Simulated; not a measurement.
# Zn3Ge2S8K2, revPBE: a self-consistent calculation at fixed positions

Program: an electronic-structure code (development build), plane waves with its own PAW datasets. The cell is a known structure type with other elements put in, at an estimated volume, with no exact symmetry. It was generated, and needn't be a real material.

## Input

Lengths are in Å, energies in eV and positions fractional. Keys for the starting density, mixing and convergence are left out.

```yaml
crystal:
  lattice:
    - [4.33027754, 3.9305357, -0.02665235]
    - [4.40331035, -4.01434833, -0.05264022]
    - [0.79072791, -0.03676374, -8.93343116]
  atoms:
    - { symbol: Zn, position: [0.648707, 0.340699, 0.481521] }
    - { symbol: Zn, position: [0.135265, 0.834353, 0.503693] }
    - { symbol: Zn, position: [0.494564, 0.511944, 0.011963] }
    - { symbol: Ge, position: [0.100926, 0.413358, 0.280992] }
    - { symbol: Ge, position: [0.576656, 0.912788, 0.718903] }
    - { symbol: S, position: [0.212364, 0.265902, 0.450122] }
    - { symbol: S, position: [0.726744, 0.773077, 0.556999] }
    - { symbol: S, position: [0.236761, 0.27857, 0.077729] }
    - { symbol: S, position: [0.726464, 0.763259, 0.925571] }
    - { symbol: S, position: [0.766965, 0.371998, 0.277656] }
    - { symbol: S, position: [0.624694, 0.221574, 0.740395] }
    - { symbol: S, position: [0.096778, 0.754344, 0.248419] }
    - { symbol: S, position: [0.241055, 0.88078, 0.74687] }
    - { symbol: K, position: [0.611672, 0.928191, 0.209352] }
    - { symbol: K, position: [0.057276, 0.338675, 0.777084] }
kpoints:
  mp_grid: { grid: [3, 3, 2], shift: [0.5, 0.5, 0.5] }
magnetization:
  spin_polarized: false
scf:
  occupations: { method: fermi_dirac }
  lower_state_search: "off"
hamiltonian:
  pseudopotentials: { kind: paw }
  xc: revpbe
basis:
  ecutwfc: 420
```

## Result

- Free energy: -28886.3349 eV per cell, -1925.7557 eV per atom (its zero depends on the PAW datasets)
- Energy extrapolated to zero smearing: -28886.3349 eV per cell
- Valence electrons: 130
- k-points at the start of the run: 9
- Spin: not polarised

Electrons near each atom are the smooth valence density's integral over a sphere (radii in Å: Zn 1.40, Ge 1.40, S 1.32, K 1.40). The spheres may overlap, only waves up to 11 Å⁻¹ are summed, and the values aren't ionic charges.

| Atom | Electrons |
|---|---|
| Zn 1 | 11.67 |
| Zn 2 | 11.16 |
| Zn 3 | 11.37 |
| Ge 4 | 14.76 |
| Ge 5 | 14.80 |
| S 6 | 5.91 |
| S 7 | 5.85 |
| S 8 | 5.58 |
| S 9 | 5.53 |
| S 10 | 6.00 |
| S 11 | 5.79 |
| S 12 | 5.59 |
| S 13 | 5.66 |
| K 14 | 7.91 |
| K 15 | 7.94 |

Long-wave Fourier components of the smooth valence density, as its integral over the cell times exp(-iG·r), in electrons:

| h k l | d, Å | Re | Im |
|---|---|---|---|
| 0 0 1 | 8.926 | -14.9 | -1.52 |
| 0 1 0 | 5.917 | -7.24 | -2.00 |
| 1 0 0 | 5.811 | -8.13 | 1.43 |
| 0 1 1 | 5.101 | -18.0 | 21.1 |
| 1 0 1 | 5.010 | -19.7 | -15.3 |
| 0 1 -1 | 4.778 | -0.27 | -18.0 |
| 1 0 -1 | 4.741 | -3.22 | 13.5 |
| 0 0 2 | 4.463 | -9.08 | -0.41 |
| 1 1 0 | 4.346 | -11.0 | 0.28 |
| 1 1 1 | 4.066 | -0.82 | -2.62 |
| 1 -1 0 | 3.972 | -6.59 | 8.03 |
| 1 1 -1 | 3.766 | -14.1 | -1.59 |
| 0 1 2 | 3.691 | -3.38 | -8.02 |
| 1 0 2 | 3.647 | -7.39 | 10.9 |

This state isn't known to be the ground state.
